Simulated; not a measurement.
# BaNd2NiO5, PBE: a self-consistent calculation at fixed positions

Program: an electronic-structure code (development build), plane waves with its own PAW datasets. The cell is a slab in vacuum. It was generated, and needn't be a real material.

## Input

Lengths are in Å, energies in eV and positions fractional. Keys for the starting density, mixing and convergence are left out.

```yaml
crystal:
  lattice:
    - [6.806526, 0.0, 0.0]
    - [-2.609603, 5.39566, 0.0]
    - [0.0, 0.0, 19.89480378]
  atoms:
    - { symbol: Ba, position: [0.040531, 0.029795, 0.42724724] }
    - { symbol: Nd, position: [0.679943, 0.332021, 0.46019929] }
    - { symbol: Nd, position: [0.556743, 0.756511, 0.57275276] }
    - { symbol: Ni, position: [0.121061, 0.550969, 0.52415253] }
    - { symbol: O, position: [0.37954, 0.439145, 0.49235273] }
    - { symbol: O, position: [0.380271, 0.949057, 0.49552102] }
    - { symbol: O, position: [0.871047, 0.654526, 0.55510972] }
    - { symbol: O, position: [0.854001, 0.186985, 0.55167801] }
    - { symbol: O, position: [0.041355, 0.514147, 0.42904329] }
kpoints:
  mp_grid: { grid: [3, 4, 1], shift: [0.5, 0.0, 0.0] }
magnetization:
  spin_polarized: false
scf:
  occupations: { method: fermi_dirac }
  lower_state_search: "off"
hamiltonian:
  pseudopotentials: { kind: paw }
  xc: pbe
efield:
  axis: 3
  dipole_correction: true
basis:
  ecutwfc: 420
```

## Result

- Free energy: -29287.7026 eV per cell, -3254.1892 eV per atom (its zero depends on the PAW datasets)
- Energy extrapolated to zero smearing: -29287.0699 eV per cell
- Valence electrons: 86
- k-points at the start of the run: 7
- Spin: not polarised

Electrons near each atom are the smooth valence density's integral over a sphere (radii in Å: Ba 1.40, Nd 1.40, Ni 1.38, O 0.95). The spheres may overlap, only waves up to 11 Å⁻¹ are summed, and the values aren't ionic charges.

| Atom | Electrons |
|---|---|
| Ba 1 | 7.30 |
| Nd 2 | 11.53 |
| Nd 3 | 11.46 |
| Ni 4 | 17.41 |
| O 5 | 5.52 |
| O 6 | 5.48 |
| O 7 | 5.46 |
| O 8 | 5.46 |
| O 9 | 5.55 |

Long-wave Fourier components of the smooth valence density, as its integral over the cell times exp(-iG·r), in electrons:

| h k l | d, Å | Re | Im |
|---|---|---|---|
| 0 0 1 | 19.895 | -80.7 | 2.04 |
| 0 0 2 | 9.947 | 66.3 | -4.18 |
| 0 0 3 | 6.632 | -46.8 | 6.28 |
| 1 0 0 | 6.128 | 8.80 | 0.00 |
| 1 0 1 | 5.856 | -10.3 | -3.20 |
| 1 0 -1 | 5.856 | -5.86 | 4.86 |
| 0 1 0 | 5.396 | -20.2 | 4.76 |
| 1 -1 0 | 5.373 | -18.1 | 7.82 |
| 1 0 2 | 5.217 | 9.55 | 2.91 |
| 1 0 -2 | 5.217 | 2.52 | -9.11 |
| 0 1 1 | 5.207 | 12.2 | -5.40 |
| 0 1 -1 | 5.207 | 27.5 | -2.60 |
| 1 -1 1 | 5.187 | 11.3 | -7.26 |
| 1 -1 -1 | 5.187 | 24.7 | -6.72 |

This state isn't known to be the ground state.
